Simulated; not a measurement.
# Sb2Ca2Cu2, r2SCAN: a self-consistent calculation at fixed positions

Program: an electronic-structure code (development build), plane waves with its own PAW datasets. The cell is a crystal's, with a point defect. It was generated, and needn't be a real material.

## Input

Lengths are in Å, energies in eV and positions fractional. Keys for the starting density, mixing and convergence are left out.

```yaml
crystal:
  lattice:
    - [4.655805, -0.03435, 0.016853]
    - [-2.357651, 3.905268, -0.01871]
    - [0.030844, -0.021731, 8.325752]
  atoms:
    - { symbol: Sb, position: [0.969674, 0.006374, 0.015514] }
    - { symbol: Ca, position: [0.996109, 0.974009, 0.520736] }
    - { symbol: Sb, position: [0.311412, 0.569027, 0.732767] }
    - { symbol: Ca, position: [0.665092, 0.340848, 0.269367] }
    - { symbol: Cu, position: [0.327183, 0.679101, 0.285559] }
    - { symbol: Cu, position: [0.683265, 0.310282, 0.757114] }
kpoints:
  mp_grid: { grid: [5, 5, 2], shift: [0.0, 0.5, 0.0] }
magnetization:
  spin_polarized: false
scf:
  occupations: { method: fermi_dirac }
  lower_state_search: "off"
hamiltonian:
  pseudopotentials: { kind: paw }
  xc: r2scan
basis:
  ecutwfc: 500
```

## Result

- Free energy: -29903.7099 eV per cell, -4983.9516 eV per atom (its zero depends on the PAW datasets)
- Energy extrapolated to zero smearing: -29903.6563 eV per cell
- Valence electrons: 88
- k-points at the start of the run: 26
- Spin: not polarised

Electrons near each atom are the smooth valence density's integral over a sphere (radii in Å: Sb 1.40, Ca 1.40, Cu 1.40). The spheres may overlap, only waves up to 11 Å⁻¹ are summed, and the values aren't ionic charges.

| Atom | Electrons |
|---|---|
| Sb 1 | 12.93 |
| Ca 2 | 8.46 |
| Sb 3 | 13.19 |
| Ca 4 | 8.58 |
| Cu 5 | 18.39 |
| Cu 6 | 18.40 |

Long-wave Fourier components of the smooth valence density, as the integral over the cell of the density times exp(-iG·r), in electrons:

| h k l | d, Å | Re | Im |
|---|---|---|---|
| 0 0 1 | 8.325 | -0.95 | 5.03 |
| 0 0 2 | 4.163 | -31.1 | 3.76 |
| 1 -1 0 | 4.021 | -7.34 | 7.80 |
| 1 0 0 | 3.968 | -4.26 | -1.62 |
| 0 1 0 | 3.888 | -8.92 | -0.81 |
| 1 -1 1 | 3.633 | 13.7 | -0.13 |
| 1 -1 -1 | 3.608 | -2.50 | -1.02 |
| 1 0 1 | 3.587 | -7.10 | 5.89 |
| 1 0 -1 | 3.577 | 18.6 | 5.87 |
| 0 1 -1 | 3.530 | -12.1 | 0.10 |
| 0 1 1 | 3.516 | 25.0 | -10.1 |
| 1 -1 2 | 2.905 | 33.0 | -10.7 |
| 1 -1 -2 | 2.879 | 34.5 | 5.55 |
| 1 0 2 | 2.877 | 32.9 | -3.13 |

This state isn't known to be the ground state.
